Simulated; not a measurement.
# Ga2Ge2K2S8, a composed functional: a self-consistent calculation at fixed positions

Program: an electronic-structure code (development build), plane waves with its own PAW datasets. The cell is a known structure type with other elements put in, at an estimated volume. It was generated, and needn't be a real material.

## Input

Lengths are in Å, energies in eV and positions fractional. Keys for the starting density, mixing and convergence are left out.

```yaml
crystal:
  lattice:
    - [6.369928, 0.0, 0.0]
    - [0.0, 6.505938, 0.0]
    - [-2.573314, 0.0, 8.014926]
  atoms:
    - { symbol: Ga, position: [0.2698, 0.96425, 0.94753] }
    - { symbol: Ga, position: [0.7302, 0.46425, 0.05247] }
    - { symbol: Ge, position: [0.72077, 0.99863, 0.82084] }
    - { symbol: Ge, position: [0.27923, 0.49863, 0.17916] }
    - { symbol: K, position: [0.2329, 0.9821, 0.4361] }
    - { symbol: K, position: [0.7671, 0.4821, 0.5639] }
    - { symbol: S, position: [0.4741, 0.2375, 0.7753] }
    - { symbol: S, position: [0.5259, 0.7375, 0.2247] }
    - { symbol: S, position: [0.4843, 0.228, 0.2084] }
    - { symbol: S, position: [0.5157, 0.728, 0.7916] }
    - { symbol: S, position: [0.9208, 0.0008, 0.6589] }
    - { symbol: S, position: [0.0792, 0.5008, 0.3411] }
    - { symbol: S, position: [0.0729, 0.5567, 0.927] }
    - { symbol: S, position: [0.9271, 0.0567, 0.073] }
kpoints:
  mp_grid: { grid: [3, 3, 3], shift: [0.0, 0.5, 0.0] }
magnetization:
  spin_polarized: false
scf:
  occupations: { method: fermi_dirac }
  lower_state_search: "off"
hamiltonian:
  pseudopotentials: { kind: paw }
  xc: { exchange: { rpw86: 0.76, pbe: 0.24 }, correlation: lyp }
basis:
  ecutwfc: 420
```

## Result

- Free energy: -26674.2880 eV per cell, -1905.3063 eV per atom (its zero depends on the PAW datasets)
- Energy extrapolated to zero smearing: -26674.2548 eV per cell
- Valence electrons: 120
- k-points at the start of the run: 10
- Spin: not polarised

Electrons near each atom are the smooth valence density's integral over a sphere (radii in Å: Ga 1.40, Ge 1.40, K 1.40, S 1.32). The spheres may overlap, only waves up to 11 Å⁻¹ are summed, and the values aren't ionic charges.

| Atom | Electrons |
|---|---|
| Ga 1 | 11.54 |
| Ga 2 | 11.54 |
| Ge 3 | 13.71 |
| Ge 4 | 13.71 |
| K 5 | 7.84 |
| K 6 | 7.84 |
| S 7 | 5.35 |
| S 8 | 5.35 |
| S 9 | 5.35 |
| S 10 | 5.35 |
| S 11 | 5.38 |
| S 12 | 5.38 |
| S 13 | 5.35 |
| S 14 | 5.35 |

Long-wave Fourier components of the smooth valence density, as its integral over the cell times exp(-iG·r), in electrons:

| h k l | d, Å | Re | Im |
|---|---|---|---|
| 0 0 1 | 8.015 | 27.6 | 0.00 |
| 1 0 0 | 6.065 | -7.69 | 0.00 |
| 1 0 -1 | 5.757 | 14.6 | 0.00 |
| 0 1 1 | 5.051 | -2.22 | 26.3 |
| 0 1 -1 | 5.051 | 2.22 | -26.3 |
| 1 1 0 | 4.436 | 5.11 | -3.83 |
| 1 -1 0 | 4.436 | -5.11 | -3.83 |
| 1 1 -1 | 4.311 | 4.64 | 4.53 |
| 1 -1 -1 | 4.311 | -4.64 | 4.53 |
| 1 0 1 | 4.251 | -25.5 | 0.00 |
| 0 0 2 | 4.008 | -1.47 | 0.00 |
| 1 0 -2 | 3.944 | 5.93 | 0.00 |
| 1 1 1 | 3.559 | 2.68 | 0.32 |
| 1 -1 1 | 3.559 | -2.68 | 0.32 |

This state isn't known to be the ground state.
